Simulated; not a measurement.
# Au3Y3In3, PBE: a self-consistent calculation at fixed positions

Program: an electronic-structure code (development build), plane waves with its own PAW datasets. The cell is strained, with displaced atoms. It was generated, and needn't be a real material.

## Input

Lengths are in Å, energies in eV and positions fractional. Keys for the starting density, mixing and convergence are left out.

```yaml
crystal:
  lattice:
    - [3.917196, 6.78622, 0.023259]
    - [-3.930696, 6.794014, -0.021944]
    - [0.022963, 0.000386, 3.959427]
  atoms:
    - { symbol: Au, position: [0.330264, 0.329092, 0.027996] }
    - { symbol: Au, position: [0.623527, 0.693518, 0.030253] }
    - { symbol: "Y", position: [0.612773, 0.416674, 0.54971] }
    - { symbol: "Y", position: [0.431381, 0.00345, 0.461792] }
    - { symbol: "Y", position: [0.002597, 0.605877, 0.488484] }
    - { symbol: Au, position: [0.988155, 0.015307, 0.519048] }
    - { symbol: In, position: [0.244737, 0.751036, 0.951377] }
    - { symbol: In, position: [0.769013, 0.010245, 0.056434] }
    - { symbol: In, position: [0.025098, 0.237888, 0.952661] }
kpoints:
  mp_grid: { grid: [3, 3, 5], shift: [0.0, 0.0, 0.5] }
magnetization:
  spin_polarized: false
scf:
  occupations: { method: fermi_dirac }
  lower_state_search: "off"
hamiltonian:
  pseudopotentials: { kind: paw }
  xc: pbe
basis:
  ecutwfc: 420
```

## Result

- Free energy: -67793.0122 eV per cell, -7532.5569 eV per atom (its zero depends on the PAW datasets)
- Energy extrapolated to zero smearing: -67792.9329 eV per cell
- Valence electrons: 129
- k-points at the start of the run: 23
- Spin: not polarised

Electrons near each atom are the smooth valence density's integral over a sphere (radii in Å: Au 1.40, Y 1.40, In 1.40). The spheres may overlap, only waves up to 11 Å⁻¹ are summed, and the values aren't ionic charges.

| Atom | Electrons |
|---|---|
| Au 1 | 17.89 |
| Au 2 | 17.94 |
| Y 3 | 8.82 |
| Y 4 | 8.88 |
| Y 5 | 8.78 |
| Au 6 | 18.12 |
| In 7 | 11.56 |
| In 8 | 11.64 |
| In 9 | 11.59 |

Long-wave Fourier components of the smooth valence density, as its integral over the cell times exp(-iG·r), in electrons:

| h k l | d, Å | Re | Im |
|---|---|---|---|
| 0 1 0 | 6.801 | 9.31 | -0.47 |
| 1 1 0 | 6.790 | 6.95 | -0.99 |
| 1 0 0 | 6.789 | 3.46 | -1.62 |
| 0 0 1 | 3.959 | 20.4 | -1.27 |
| 1 2 0 | 3.925 | 24.1 | 5.25 |
| 1 -1 0 | 3.924 | 25.2 | 12.8 |
| 2 1 0 | 3.918 | 26.2 | 6.14 |
| 0 1 -1 | 3.436 | -12.4 | 2.67 |
| 1 0 1 | 3.435 | -11.8 | 0.22 |
| 1 1 1 | 3.421 | -6.87 | 8.07 |
| 1 1 -1 | 3.420 | -16.9 | -10.1 |
| 0 1 1 | 3.407 | -9.68 | -1.18 |
| 1 0 -1 | 3.405 | -19.0 | -11.9 |
| 0 2 0 | 3.400 | -2.33 | -3.16 |

This state isn't known to be the ground state.
